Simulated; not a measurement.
# BaSnAg2Se3, a composed functional: a self-consistent calculation at fixed positions

Program: an electronic-structure code (development build), plane waves with its own PAW datasets. The cell is a crystal's, with a point defect. It was generated, and needn't be a real material.

## Input

Lengths are in Å, energies in eV and positions fractional. Keys for the starting density, mixing and convergence are left out.

```yaml
crystal:
  lattice:
    - [-3.525261, 3.707543, 4.151404]
    - [3.519477, -3.634854, 4.081085]
    - [3.550373, 3.65868, -4.086021]
  atoms:
    - { symbol: Ba, position: [0.003121, 0.001093, 0.993394] }
    - { symbol: Sn, position: [0.498875, 0.494998, 0.997514] }
    - { symbol: Ag, position: [0.690702, 0.195451, 0.501341] }
    - { symbol: Ag, position: [0.317966, 0.809608, 0.509919] }
    - { symbol: Se, position: [0.137825, 0.13121, 0.613356] }
    - { symbol: Se, position: [0.479193, 0.878978, 0.015804] }
    - { symbol: Se, position: [0.861255, 0.460161, 0.987666] }
kpoints:
  mp_grid: { grid: [3, 4, 4], shift: [0.5, 0.5, 0.5] }
magnetization:
  spin_polarized: false
scf:
  occupations: { method: fermi_dirac }
  lower_state_search: "off"
hamiltonian:
  pseudopotentials: { kind: paw }
  xc: { exchange: r2scan, correlation: pbe }
total_charge: 1
basis:
  ecutwfc: 500
```

## Result

- Free energy: -43654.4436 eV per cell, -6236.3491 eV per atom (its zero depends on the PAW datasets)
- Energy extrapolated to zero smearing: -43654.3956 eV per cell
- Valence electrons: 109
- k-points at the start of the run: 24
- Spin: not polarised

Electrons near each atom are the smooth valence density's integral over a sphere (radii in Å: Ba 1.40, Sn 1.40, Ag 1.40, Se 1.40). The spheres may overlap, only waves up to 11 Å⁻¹ are summed, and the values aren't ionic charges.

| Atom | Electrons |
|---|---|
| Ba 1 | 7.26 |
| Sn 2 | 12.26 |
| Ag 3 | 17.97 |
| Ag 4 | 17.84 |
| Se 5 | 15.12 |
| Se 6 | 15.10 |
| Se 7 | 15.11 |

Long-wave Fourier components of the smooth valence density, as its integral over the cell times exp(-iG·r), in electrons:

| h k l | d, Å | Re | Im |
|---|---|---|---|
| 1 0 0 | 5.538 | -13.3 | -1.67 |
| 0 1 -1 | 5.441 | -34.2 | 9.13 |
| 1 0 -1 | 5.367 | -10.4 | 8.75 |
| 0 1 0 | 5.359 | 13.1 | -4.73 |
| 0 0 1 | 5.118 | 2.25 | 10.4 |
| 1 -1 0 | 5.083 | -23.6 | -0.49 |
| 1 1 -1 | 4.116 | -27.8 | -11.1 |
| 1 -1 1 | 3.683 | 15.1 | 7.36 |
| 1 -1 -1 | 3.535 | 11.5 | -7.46 |
| 1 1 0 | 3.225 | 18.3 | -31.2 |
| 2 0 -1 | 3.220 | 34.8 | 24.5 |
| 1 1 -2 | 3.190 | 31.5 | -22.0 |
| 0 2 -1 | 3.178 | 35.4 | 25.3 |
| 1 0 1 | 3.059 | 1.57 | 19.1 |

This state isn't known to be the ground state.
